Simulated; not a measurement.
# F6NiSn, PBE with spin-orbit coupling: a self-consistent calculation at fixed positions

Program: an electronic-structure code (development build), plane waves with its own PAW datasets. The cell is a known structure type with other elements put in, then strained and with its atoms displaced. It was generated, and needn't be a real material.

## Input

Lengths are in Å, energies in eV and positions fractional. Keys for the starting density, mixing and convergence are left out.

```yaml
crystal:
  lattice:
    - [5.057863, -0.178476, 0.054075]
    - [-2.683496, 4.567022, -0.04076]
    - [-2.532354, 1.567738, 4.677814]
  atoms:
    - { symbol: F, position: [0.428062, 0.980219, 0.278057] }
    - { symbol: F, position: [0.026389, 0.213538, 0.248437] }
    - { symbol: F, position: [0.811586, 0.599589, 0.249781] }
    - { symbol: F, position: [0.587065, 0.02695, 0.740994] }
    - { symbol: F, position: [0.952985, 0.784402, 0.748686] }
    - { symbol: F, position: [0.214404, 0.42607, 0.7372] }
    - { symbol: Ni, position: [0.464316, 0.502921, 0.475831], spin: 2, spin_axis: [0.99932, -0.03526, 0.01068] }
    - { symbol: Sn, position: [0.002801, 0.023114, 0.985719] }
kpoints:
  mp_grid: { grid: [5, 4, 4], shift: [0.0, 0.5, 0.5] }
magnetization:
  noncollinear: true
  spin_orbit: true
scf:
  occupations: { method: fermi_dirac, width: 0.0114 }
hamiltonian:
  pseudopotentials: { kind: paw_fr }
  xc: pbe
basis:
  ecutwfc: 420
```

## Result

- Free energy: -16715.4752 eV per cell, -2089.4344 eV per atom (its zero depends on the PAW datasets)
- Energy extrapolated to zero smearing: -16715.4752 eV per cell
- Valence electrons: 74
- k-points at the start of the run: 80
- Spin: spinor wavefunctions
- Total spin moment of the cell: about (2.0, -0.1, 0.0) μB

Electrons near each atom are the smooth valence density's integral over a sphere (radii in Å: F 0.96, Ni 1.38, Sn 1.40). The spheres may overlap, only waves up to 11 Å⁻¹ are summed, and the values aren't ionic charges. The spin moments are the program's own, under a smooth weight round each atom that overlaps its neighbours', so an atom can show some of a neighbour's spin and they needn't add up to the total.

| Atom | Electrons | Spin moment (x, y, z), μB |
|---|---|---|
| F 1 | 6.66 | 0.07, 0.00, 0.00 |
| F 2 | 6.68 | 0.08, 0.00, 0.00 |
| F 3 | 6.69 | 0.05, 0.00, 0.00 |
| F 4 | 6.72 | 0.04, 0.00, 0.00 |
| F 5 | 6.67 | 0.05, 0.00, 0.00 |
| F 6 | 6.73 | 0.07, 0.00, 0.00 |
| Ni 7 | 16.68 | 1.66, -0.06, 0.02 |
| Sn 8 | 12.76 | 0.01, 0.00, 0.00 |

Long-wave Fourier components of the smooth valence density, as the integral over the cell of the density times exp(-iG·r), in electrons:

| h k l | d, Å | Re | Im |
|---|---|---|---|
| 0 0 1 | 4.709 | -6.82 | -1.34 |
| 1 -1 -1 | 4.290 | 1.43 | -1.87 |
| 0 1 0 | 4.267 | -0.68 | -0.51 |
| 1 0 0 | 4.104 | 0.17 | -2.46 |
| 1 -1 0 | 3.852 | 20.3 | 5.27 |
| 0 1 1 | 3.768 | 18.9 | 0.96 |
| 1 0 -1 | 3.630 | 21.6 | 1.72 |
| 0 1 -1 | 2.778 | 22.5 | -3.47 |
| 1 -1 -2 | 2.758 | 21.1 | -0.28 |
| 1 0 1 | 2.742 | 22.8 | 5.11 |
| 1 -2 -1 | 2.648 | 9.64 | 2.36 |
| 2 -1 -1 | 2.524 | 3.23 | 3.18 |
| 1 1 0 | 2.491 | 3.67 | 3.12 |
| 1 -1 1 | 2.421 | -7.67 | -2.79 |

This state isn't known to be the ground state.
